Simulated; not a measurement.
# NiGaMn, PBE: a self-consistent calculation at fixed positions

Program: an electronic-structure code (development build), plane waves with its own PAW datasets. The cell is a known structure type with other elements put in, then strained and with its atoms displaced. It was generated, and needn't be a real material.

## Input

Lengths are in Å, energies in eV and positions fractional. Keys for the starting density, mixing and convergence are left out.

```yaml
crystal:
  lattice:
    - [-0.00143, 2.697218, 2.708491]
    - [2.714482, 0.00325, 2.703811]
    - [2.726687, 2.704743, -0.008955]
  atoms:
    - { symbol: Ni, position: [0.214924, 0.272602, 0.267019] }
    - { symbol: Ga, position: [0.017569, 0.97301, 0.02261] }
    - { symbol: Mn, position: [0.473209, 0.511273, 0.507316] }
kpoints:
  mp_grid: { grid: [6, 6, 6], shift: [0.0, 0.0, 0.0] }
magnetization:
  spin_polarized: false
scf:
  occupations: { method: fermi_dirac }
  lower_state_search: "off"
hamiltonian:
  pseudopotentials: { kind: paw }
  xc: pbe
basis:
  ecutwfc: 420
```

## Result

- Free energy: -13520.6502 eV per cell, -4506.8834 eV per atom (its zero depends on the PAW datasets)
- Energy extrapolated to zero smearing: -13520.5249 eV per cell
- Valence electrons: 46
- k-points at the start of the run: 112
- Spin: not polarised

Electrons near each atom are the smooth valence density's integral over a sphere (radii in Å: Ni 1.38, Ga 1.40, Mn 1.40). The spheres may overlap, only waves up to 11 Å⁻¹ are summed, and the values aren't ionic charges.

| Atom | Electrons |
|---|---|
| Ni 1 | 18.36 |
| Ga 2 | 12.56 |
| Mn 3 | 14.73 |

Long-wave Fourier components of the smooth valence density, as the integral over the cell of the density times exp(-iG·r), in electrons:

| h k l | d, Å | Re | Im |
|---|---|---|---|
| 0 0 1 | 3.141 | -2.94 | -14.6 |
| 1 0 0 | 3.129 | 1.78 | -16.4 |
| 1 1 1 | 3.127 | -0.99 | 12.5 |
| 0 1 0 | 3.122 | -3.45 | -11.4 |
| 0 1 1 | 2.721 | 5.71 | 2.30 |
| 1 1 0 | 2.711 | 5.34 | 0.45 |
| 1 0 1 | 2.699 | 5.07 | -2.41 |
| 1 0 -1 | 1.925 | 23.3 | 4.98 |
| 1 1 2 | 1.920 | 23.6 | -2.81 |
| 1 2 1 | 1.916 | 23.7 | -1.26 |
| 0 1 -1 | 1.914 | 23.5 | 1.52 |
| 1 -1 0 | 1.913 | 22.7 | 3.39 |
| 2 1 1 | 1.911 | 23.3 | 2.18 |
| 0 1 2 | 1.643 | 2.96 | 8.31 |

This state isn't known to be the ground state. Spin polarisation was switched off, and a magnetic state may lie much lower.
